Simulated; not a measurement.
# Ti2Na2N2, PBE with spin-orbit coupling: a self-consistent calculation at fixed positions

Program: an electronic-structure code (development build), plane waves with its own PAW datasets. The cell is a known structure type with other elements put in, at an estimated volume. It was generated, and needn't be a real material.

## Input

Lengths are in Å, energies in eV and positions fractional. Keys for the starting density, mixing and convergence are left out.

```yaml
crystal:
  lattice:
    - [1.566281, 2.712874, 0.0]
    - [-1.566281, 2.712874, 0.0]
    - [0.0, 0.0, 10.244265]
  atoms:
    - { symbol: Ti, position: [0.0, 0.0, 4.0e-05], spin: 1, spin_axis: [0.0, 0.0, 1.0] }
    - { symbol: Ti, position: [0.0, 0.0, 0.50004], spin: 1, spin_axis: [0.0, 0.0, 1.0] }
    - { symbol: Na, position: [0.3333, 0.3334, 0.2466] }
    - { symbol: Na, position: [0.6666, 0.6667, 0.7466] }
    - { symbol: "N", position: [0.6667, 0.6666, 0.098] }
    - { symbol: "N", position: [0.3334, 0.3333, 0.598] }
kpoints:
  mp_grid: { grid: [7, 7, 2], shift: [0.0, 0.0, 0.5] }
magnetization:
  noncollinear: true
  spin_orbit: true
scf:
  occupations: { method: fermi_dirac }
hamiltonian:
  pseudopotentials: { kind: paw_fr }
  xc: pbe
basis:
  ecutwfc: 420
```

## Result

- Free energy: -8743.2349 eV per cell, -1457.2058 eV per atom (its zero depends on the PAW datasets)
- Energy extrapolated to zero smearing: -8743.2015 eV per cell
- Valence electrons: 52
- k-points at the start of the run: 49
- Spin: spinor wavefunctions, with every site's spin moment under 0.01 μB

Electrons near each atom are the smooth valence density's integral over a sphere (radii in Å: Ti 1.40, Na 1.40, N 1.02). The spheres may overlap, only waves up to 11 Å⁻¹ are summed, and the values aren't ionic charges.

| Atom | Electrons |
|---|---|
| Ti 1 | 11.10 |
| Ti 2 | 11.10 |
| Na 3 | 8.55 |
| Na 4 | 8.55 |
| N 5 | 4.85 |
| N 6 | 4.85 |

Long-wave Fourier components of the smooth valence density, as its integral over the cell times exp(-iG·r), in electrons:

| h k l | d, Å | Re | Im |
|---|---|---|---|
| 0 0 2 | 5.122 | 6.83 | -9.06 |
| 0 1 0 | 2.713 | 3.59 | 0.00 |
| 1 0 0 | 2.713 | 3.59 | 0.00 |
| 1 1 0 | 2.713 | 3.59 | 0.00 |
| 0 1 1 | 2.623 | -7.79 | 4.03 |
| 0 1 -1 | 2.623 | 7.79 | 4.03 |
| 1 0 1 | 2.623 | -7.79 | 4.03 |
| 1 0 -1 | 2.623 | 7.79 | 4.03 |
| 1 1 1 | 2.623 | 7.79 | -4.03 |
| 1 1 -1 | 2.623 | -7.79 | -4.03 |
| 0 0 4 | 2.561 | 20.3 | -2.70 |
| 0 1 2 | 2.397 | 16.9 | 2.72 |
| 0 1 -2 | 2.397 | 16.9 | -2.72 |
| 1 0 2 | 2.397 | 16.9 | 2.72 |

This state isn't known to be the ground state.
